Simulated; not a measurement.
# Ta2O7SrLi2, LDA: a self-consistent calculation at fixed positions

Program: an electronic-structure code (development build), plane waves with its own PAW datasets. The cell is a slab in vacuum. It was generated, and needn't be a real material.

## Input

Lengths are in Å, energies in eV and positions fractional. Keys for the starting density, mixing and convergence are left out.

```yaml
crystal:
  lattice:
    - [3.97144, 0.0, 0.0]
    - [0.073709, -3.95871, 0.0]
    - [0.0, 0.0, 21.46960267]
  atoms:
    - { symbol: Ta, position: [0.697546, 0.675623, 0.52762657] }
    - { symbol: Ta, position: [0.669869, 0.67154, 0.32928842] }
    - { symbol: O, position: [0.698554, 0.669447, 0.61634924] }
    - { symbol: O, position: [0.197821, 0.168495, 0.67071158] }
    - { symbol: O, position: [0.163851, 0.668764, 0.34321629] }
    - { symbol: O, position: [0.668467, 0.165236, 0.34011147] }
    - { symbol: O, position: [0.18392, 0.667521, 0.51553708] }
    - { symbol: O, position: [0.671412, 0.173073, 0.51634318] }
    - { symbol: Sr, position: [0.180546, 0.161107, 0.42862689] }
    - { symbol: O, position: [0.681111, 0.663644, 0.42731959] }
    - { symbol: Li, position: [0.709866, 0.177364, 0.64331917] }
    - { symbol: Li, position: [0.194947, 0.67381, 0.64422591] }
kpoints:
  mp_grid: { grid: [5, 5, 1], shift: [0.0, 0.0, 0.0] }
magnetization:
  spin_polarized: false
scf:
  occupations: { method: fermi_dirac }
hamiltonian:
  pseudopotentials: { kind: paw }
  xc: lda
basis:
  ecutwfc: 420
```

## Result

- Free energy: -27109.7825 eV per cell, -2259.1485 eV per atom (its zero depends on the PAW datasets)
- Energy extrapolated to zero smearing: -27109.6388 eV per cell
- Valence electrons: 84
- k-points at the start of the run: 13
- Spin: not polarised

Electrons near each atom are the smooth valence density's integral over a sphere (radii in Å: Ta 1.40, O 0.95, Sr 1.40, Li 1.40). The spheres may overlap, only waves up to 11 Å⁻¹ are summed, and the values aren't ionic charges.

| Atom | Electrons |
|---|---|
| Ta 1 | 11.88 |
| Ta 2 | 11.54 |
| O 3 | 5.67 |
| O 4 | 5.41 |
| O 5 | 5.72 |
| O 6 | 5.73 |
| O 7 | 5.75 |
| O 8 | 5.75 |
| Sr 9 | 8.06 |
| O 10 | 5.66 |
| Li 11 | 3.18 |
| Li 12 | 3.17 |

Long-wave Fourier components of the smooth valence density, as its integral over the cell times exp(-iG·r), in electrons:

| h k l | d, Å | Re | Im |
|---|---|---|---|
| 0 0 1 | 21.470 | -62.2 | -10.7 |
| 0 0 2 | 10.735 | 17.0 | 10.0 |
| 0 0 3 | 7.157 | 12.8 | 0.46 |
| 0 0 4 | 5.367 | -8.80 | -9.24 |
| 0 0 5 | 4.294 | -13.2 | 8.74 |
| 1 0 0 | 3.971 | -6.21 | 14.1 |
| 0 1 0 | 3.959 | -7.07 | 13.7 |
| 1 0 1 | 3.905 | 10.4 | -8.20 |
| 1 0 -1 | 3.905 | -1.06 | -14.6 |
| 0 1 1 | 3.893 | 11.5 | -8.20 |
| 0 1 -1 | 3.893 | 0.04 | -14.1 |
| 1 0 2 | 3.724 | -3.55 | 3.83 |
| 1 0 -2 | 3.724 | 0.45 | 7.44 |
| 0 1 2 | 3.714 | -5.47 | 4.28 |

This state isn't known to be the ground state.
